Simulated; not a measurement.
# Pd2Si2La, PBE: a self-consistent calculation at fixed positions

Program: an electronic-structure code (development build), plane waves with its own PAW datasets. The cell is disordered. It was generated, and needn't be a real material.

## Input

Lengths are in Å, energies in eV and positions fractional. Keys for the starting density, mixing and convergence are left out.

```yaml
crystal:
  lattice:
    - [4.882914, -0.374385, -0.205022]
    - [-1.018395, 4.419239, -0.656137]
    - [0.493461, 0.206527, 4.393815]
  atoms:
    - { symbol: Pd, position: [0.541175, 0.035038, 0.915072] }
    - { symbol: Pd, position: [0.109332, 0.943183, 0.302236] }
    - { symbol: Si, position: [0.705822, 0.27061, 0.418576] }
    - { symbol: Si, position: [0.599487, 0.717676, 0.391782] }
    - { symbol: La, position: [0.142705, 0.407412, 0.84976] }
kpoints:
  mp_grid: { grid: [4, 4, 4], shift: [0.0, 0.5, 0.0] }
magnetization:
  spin_polarized: false
scf:
  occupations: { method: fermi_dirac }
  lower_state_search: "off"
hamiltonian:
  pseudopotentials: { kind: paw }
  xc: pbe
basis:
  ecutwfc: 420
```

## Result

- Free energy: -21469.5116 eV per cell, -4293.9023 eV per atom (its zero depends on the PAW datasets)
- Energy extrapolated to zero smearing: -21469.4759 eV per cell
- Valence electrons: 55
- k-points at the start of the run: 32
- Spin: not polarised

Electrons near each atom are the smooth valence density's integral over a sphere (radii in Å: Pd 1.40, Si 1.40, La 1.40). The spheres may overlap, only waves up to 11 Å⁻¹ are summed, and the values aren't ionic charges.

| Atom | Electrons |
|---|---|
| Pd 1 | 17.52 |
| Pd 2 | 17.39 |
| Si 3 | 3.67 |
| Si 4 | 3.54 |
| La 5 | 8.33 |

Long-wave Fourier components of the smooth valence density, as the integral over the cell of the density times exp(-iG·r), in electrons:

| h k l | d, Å | Re | Im |
|---|---|---|---|
| 1 0 0 | 4.690 | -1.12 | -7.36 |
| 0 0 1 | 4.391 | 8.01 | -3.53 |
| 0 1 0 | 4.361 | 21.5 | -1.74 |
| 1 -1 0 | 3.772 | -7.51 | -5.14 |
| 0 1 -1 | 3.276 | -2.87 | 2.63 |
| 1 0 1 | 3.258 | -15.7 | -10.6 |
| 1 0 -1 | 3.155 | -5.37 | 13.5 |
| 1 -1 1 | 3.046 | -24.9 | -6.08 |
| 0 1 1 | 2.940 | 11.5 | -11.5 |
| 1 1 0 | 2.820 | -2.12 | 1.92 |
| 1 -1 -1 | 2.706 | 0.54 | 15.8 |
| 1 1 -1 | 2.429 | -5.90 | 20.4 |
| 2 -1 0 | 2.364 | 8.97 | -10.5 |
| 2 0 0 | 2.345 | 9.01 | -16.3 |

This state isn't known to be the ground state.
